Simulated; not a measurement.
# HfCo2Sn, a composed functional: a self-consistent calculation at fixed positions

Program: an electronic-structure code (development build), plane waves with its own PAW datasets. The cell matches entry 1540771 of the Crystallography Open Database, at 1.021 times its volume per atom.

## Input

Lengths are in Å, energies in eV and positions fractional. Keys for the starting density, mixing and convergence are left out.

```yaml
crystal:
  lattice:
    - [0.0, 3.130809, 3.130809]
    - [3.130809, 0.0, 3.130809]
    - [3.130809, 3.130809, 0.0]
  atoms:
    - { symbol: Hf, position: [0.0, 0.0, 0.0] }
    - { symbol: Co, position: [0.25, 0.25, 0.25] }
    - { symbol: Co, position: [0.75, 0.75, 0.75] }
    - { symbol: Sn, position: [0.5, 0.5, 0.5] }
kpoints:
  mp_grid: { grid: [3, 3, 3], shift: [0, 0, 0] }
magnetization:
  spin_polarized: false
scf:
  occupations: { method: fermi_dirac, width: 0.0406 }
hamiltonian:
  pseudopotentials: { kind: paw }
  xc:
    exchange: hjs_pbesol
    correlation: pbesol
    exx: { coeff: 0.343, omega: 0.207 }
basis:
  ecutwfc: 420
```

## Result

The hybrid ran on the mesh above. Its free energy and density were then corrected to a 5×5×5 mesh, by adding the change that a PBEsol run showed between the two meshes.

- Free energy: -31831.8546 eV per cell, -7957.9637 eV per atom (its zero depends on the PAW datasets)
- Valence electrons: 74
- k-points at the start of the run: 4
- Spin: not polarised

Electrons near each atom are the smooth valence density's integral over a sphere (radii in Å: Hf 1.40, Co 1.39, Sn 1.40). The spheres may overlap, only waves up to 11 Å⁻¹ are summed, and the values aren't ionic charges.

| Atom | Electrons |
|---|---|
| Hf 1 | 23.99 |
| Co 2 | 17.01 |
| Co 3 | 17.01 |
| Sn 4 | 12.46 |

Long-wave Fourier components of the smooth valence density, as its integral over the cell times exp(-iG·r), in electrons:

| h k l | d, Å | Re | Im |
|---|---|---|---|
| 0 0 1 | 3.615 | 9.91 | 0.00 |
| 0 1 0 | 3.615 | 9.91 | 0.00 |
| 1 0 0 | 3.615 | 9.91 | 0.00 |
| 1 1 1 | 3.615 | 9.91 | 0.00 |
| 0 1 1 | 3.131 | 0.26 | 0.00 |
| 1 0 1 | 3.131 | 0.26 | 0.00 |
| 1 1 0 | 3.131 | 0.26 | 0.00 |
| 0 1 -1 | 2.214 | 40.3 | 0.00 |
| 1 0 -1 | 2.214 | 40.3 | 0.00 |
| 1 1 2 | 2.214 | 40.3 | 0.00 |
| 1 2 1 | 2.214 | 40.3 | 0.00 |
| 1 -1 0 | 2.214 | 40.3 | 0.00 |
| 2 1 1 | 2.214 | 40.3 | 0.00 |
| 0 1 2 | 1.888 | 6.46 | 0.00 |

This state isn't known to be the ground state.
